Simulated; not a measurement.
# Lu4I4Br4S, a composed functional: a self-consistent calculation at fixed positions

Program: an electronic-structure code (development build), plane waves with its own PAW datasets. The cell is a crystal's, with a point defect. It was generated, and needn't be a real material.

## Input

Lengths are in Å, energies in eV and positions fractional. Keys for the starting density, mixing and convergence are left out.

```yaml
crystal:
  lattice:
    - [8.369378, -0.038517, -0.045397]
    - [-0.021808, 4.693669, -0.008839]
    - [-0.053133, -0.018272, 9.836542]
  atoms:
    - { symbol: Lu, position: [0.729429, 0.758764, 0.37386] }
    - { symbol: Lu, position: [0.775376, 0.254711, 0.871445] }
    - { symbol: Lu, position: [0.225438, 0.753589, 0.128464] }
    - { symbol: Lu, position: [0.274011, 0.247202, 0.629093] }
    - { symbol: I, position: [0.024645, 0.254019, 0.333267] }
    - { symbol: I, position: [0.47307, 0.731566, 0.832371] }
    - { symbol: I, position: [0.523199, 0.24047, 0.169975] }
    - { symbol: I, position: [0.975604, 0.747943, 0.670064] }
    - { symbol: Br, position: [0.647665, 0.24343, 0.558517] }
    - { symbol: Br, position: [0.860525, 0.74766, 0.063057] }
    - { symbol: Br, position: [0.146539, 0.248916, 0.937649] }
    - { symbol: Br, position: [0.358673, 0.742352, 0.437926] }
    - { symbol: S, position: [0.434265, 0.194982, 0.376608] }
kpoints:
  mp_grid: { grid: [2, 4, 2], shift: [0.0, 0.0, 0.0] }
magnetization:
  spin_polarized: false
scf:
  occupations: { method: methfessel_paxton, width: 0.0179 }
  lower_state_search: "off"
hamiltonian:
  pseudopotentials: { kind: paw }
  xc: { exchange: { pbe: 0.51, slater: 0.49 }, correlation: lyp }
basis:
  ecutwfc: 420
```

## Result

- Free energy: -99624.9260 eV per cell, -7663.4558 eV per atom (its zero depends on the PAW datasets)
- Energy extrapolated to zero smearing: -99624.9258 eV per cell
- Valence electrons: 202
- k-points at the start of the run: 12
- Spin: not polarised

Electrons near each atom are the smooth valence density's integral over a sphere (radii in Å: Lu 1.40, I 1.40, Br 1.40, S 1.32). The spheres may overlap, only waves up to 11 Å⁻¹ are summed, and the values aren't ionic charges.

| Atom | Electrons |
|---|---|
| Lu 1 | 22.64 |
| Lu 2 | 22.62 |
| Lu 3 | 22.61 |
| Lu 4 | 22.69 |
| I 5 | 15.06 |
| I 6 | 15.06 |
| I 7 | 15.27 |
| I 8 | 15.06 |
| Br 9 | 6.13 |
| Br 10 | 6.06 |
| Br 11 | 6.06 |
| Br 12 | 6.24 |
| S 13 | 5.83 |

Long-wave Fourier components of the smooth valence density, as its integral over the cell times exp(-iG·r), in electrons:

| h k l | d, Å | Re | Im |
|---|---|---|---|
| 0 0 1 | 9.836 | -4.34 | -3.68 |
| 1 0 0 | 8.369 | -4.09 | -2.53 |
| 1 0 -1 | 6.408 | -1.92 | -2.58 |
| 1 0 1 | 6.340 | -4.52 | 3.91 |
| 0 0 2 | 4.918 | -17.1 | 5.06 |
| 0 1 0 | 4.694 | 1.46 | -4.25 |
| 1 0 -2 | 4.260 | 60.7 | 4.13 |
| 0 1 -1 | 4.242 | -19.4 | 6.76 |
| 0 1 1 | 4.230 | 15.0 | -1.01 |
| 1 0 2 | 4.220 | -61.0 | -2.58 |
| 2 0 0 | 4.184 | -29.2 | 4.64 |
| 1 -1 0 | 4.110 | 0.27 | -3.97 |
| 1 1 0 | 4.077 | -2.64 | 3.61 |
| 2 0 -1 | 3.866 | 20.2 | 0.15 |

This state isn't known to be the ground state.
